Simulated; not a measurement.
# Rh2NaCr, PBE: a self-consistent calculation at fixed positions

Program: an electronic-structure code (development build), plane waves with its own PAW datasets. The cell is a known structure type with other elements put in, then strained and with its atoms displaced. It was generated, and needn't be a real material.

## Input

Lengths are in Å, energies in eV and positions fractional. Keys for the starting density, mixing and convergence are left out.

```yaml
crystal:
  lattice:
    - [3.289758, -0.007568, -0.027721]
    - [-1.651433, 2.803675, -0.02764]
    - [-1.698583, 0.848021, 5.921431]
  atoms:
    - { symbol: Rh, position: [0.258553, 0.730728, 0.790319] }
    - { symbol: Rh, position: [0.745885, 0.264378, 0.208202] }
    - { symbol: Na, position: [0.502741, 0.490236, 0.490602] }
    - { symbol: Cr, position: [0.99124, 0.991893, 0.0095] }
kpoints:
  mp_grid: { grid: [6, 6, 3], shift: [0.5, 0.5, 0.0] }
magnetization:
  spin_polarized: false
scf:
  occupations: { method: fermi_dirac, width: 0.1435 }
  lower_state_search: "off"
hamiltonian:
  pseudopotentials: { kind: paw }
  xc: pbe
basis:
  ecutwfc: 420
```

## Result

- Free energy: -17666.5158 eV per cell, -4416.6289 eV per atom (its zero depends on the PAW datasets)
- Energy extrapolated to zero smearing: -17666.4182 eV per cell
- Valence electrons: 57
- k-points at the start of the run: 54
- Spin: not polarised

Electrons near each atom are the smooth valence density's integral over a sphere (radii in Å: Rh 1.40, Na 1.40, Cr 1.40). The spheres may overlap, only waves up to 11 Å⁻¹ are summed, and the values aren't ionic charges.

| Atom | Electrons |
|---|---|
| Rh 1 | 16.58 |
| Rh 2 | 16.76 |
| Na 3 | 8.95 |
| Cr 4 | 14.79 |

Long-wave Fourier components of the smooth valence density, as its integral over the cell times exp(-iG·r), in electrons:

| h k l | d, Å | Re | Im |
|---|---|---|---|
| 0 0 1 | 5.919 | 12.0 | -1.18 |
| 0 0 2 | 2.959 | -2.61 | -0.51 |
| 1 -1 -1 | 2.806 | 0.31 | 1.53 |
| 1 0 0 | 2.782 | 1.69 | 0.61 |
| 0 1 0 | 2.778 | 0.39 | 0.02 |
| 1 0 -1 | 2.720 | -4.14 | 0.90 |
| 1 -1 0 | 2.707 | -4.29 | 0.12 |
| 0 1 1 | 2.647 | -4.09 | 0.30 |
| 0 1 -1 | 2.400 | 29.8 | 1.06 |
| 1 -1 -2 | 2.393 | 29.5 | -0.80 |
| 1 0 1 | 2.354 | 29.6 | 0.05 |
| 1 0 -2 | 2.246 | -5.70 | 2.24 |
| 1 -1 1 | 2.219 | -4.56 | -0.15 |
| 0 1 2 | 2.167 | -4.47 | -1.65 |

This state isn't known to be the ground state.
